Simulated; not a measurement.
# Ba2O6NH3, PBEsol: a self-consistent calculation at fixed positions

Program: an electronic-structure code (development build), plane waves with its own PAW datasets. The cell is a slab in vacuum. It was generated, and needn't be a real material.

## Input

Lengths are in Å, energies in eV and positions fractional. Keys for the starting density, mixing and convergence are left out.

```yaml
crystal:
  lattice:
    - [3.825628, 0.0, 0.0]
    - [-0.071744, 12.149355, 0.0]
    - [0.0, 0.0, 19.73225479]
  atoms:
    - { symbol: Ba, position: [0.02018, 0.513562, 0.47388802] }
    - { symbol: Ba, position: [0.990106, 0.843547, 0.48194771] }
    - { symbol: O, position: [0.020436, 0.259015, 0.44603974] }
    - { symbol: O, position: [0.012028, 0.08784, 0.44256714] }
    - { symbol: O, position: [0.993937, 0.188385, 0.53924295] }
    - { symbol: "N", position: [0.000688, 0.181387, 0.47807427] }
    - { symbol: O, position: [0.494348, 0.686467, 0.49365079] }
    - { symbol: O, position: [0.490707, 0.957254, 0.5525218] }
    - { symbol: O, position: [0.495338, 0.404529, 0.55743286] }
    - { symbol: H, position: [0.494156, 0.679907, 0.54924816] }
    - { symbol: H, position: [0.493992, 0.029743, 0.5373655] }
    - { symbol: H, position: [0.544083, 0.334662, 0.53405019] }
kpoints:
  mp_grid: { grid: [5, 2, 1], shift: [0.0, 0.5, 0.0] }
magnetization:
  spin_polarized: false
scf:
  occupations: { method: fermi_dirac }
hamiltonian:
  pseudopotentials: { kind: paw }
  xc: pbesol
basis:
  ecutwfc: 420
efield:
  axis: 3
  dipole_correction: true
```

## Result

- Free energy: -15513.0954 eV per cell, -1292.7579 eV per atom (its zero depends on the PAW datasets)
- Energy extrapolated to zero smearing: -15513.0670 eV per cell
- Valence electrons: 64
- k-points at the start of the run: 5
- Spin: not polarised

Electrons near each atom are the smooth valence density's integral over a sphere (radii in Å: Ba 1.40, O 0.95, N 1.02, H 0.66). The spheres may overlap, only waves up to 11 Å⁻¹ are summed, and the values aren't ionic charges.

| Atom | Electrons |
|---|---|
| Ba 1 | 7.32 |
| Ba 2 | 7.35 |
| O 3 | 6.26 |
| O 4 | 5.80 |
| O 5 | 6.02 |
| N 6 | 7.14 |
| O 7 | 5.68 |
| O 8 | 5.76 |
| O 9 | 5.67 |
| H 10 | 0.77 |
| H 11 | 1.15 |
| H 12 | 1.01 |

Long-wave Fourier components of the smooth valence density, as its integral over the cell times exp(-iG·r), in electrons:

| h k l | d, Å | Re | Im |
|---|---|---|---|
| 0 0 1 | 19.732 | -61.1 | -1.21 |
| 0 1 0 | 12.149 | 3.79 | -7.35 |
| 0 1 1 | 10.346 | -3.99 | 6.18 |
| 0 1 -1 | 10.346 | -2.97 | 6.89 |
| 0 0 2 | 9.866 | 53.0 | 2.20 |
| 0 1 2 | 7.659 | 3.45 | -3.67 |
| 0 1 -2 | 7.659 | 1.74 | -4.80 |
| 0 0 3 | 6.577 | -41.2 | -2.85 |
| 0 2 0 | 6.075 | -2.42 | -2.02 |
| 0 2 1 | 5.806 | -1.04 | 4.28 |
| 0 2 -1 | 5.806 | 6.31 | -0.02 |
| 0 1 3 | 5.784 | -2.20 | 0.39 |
| 0 1 -3 | 5.784 | -0.37 | 1.43 |
| 0 2 2 | 5.173 | 3.45 | -6.36 |

This state isn't known to be the ground state.
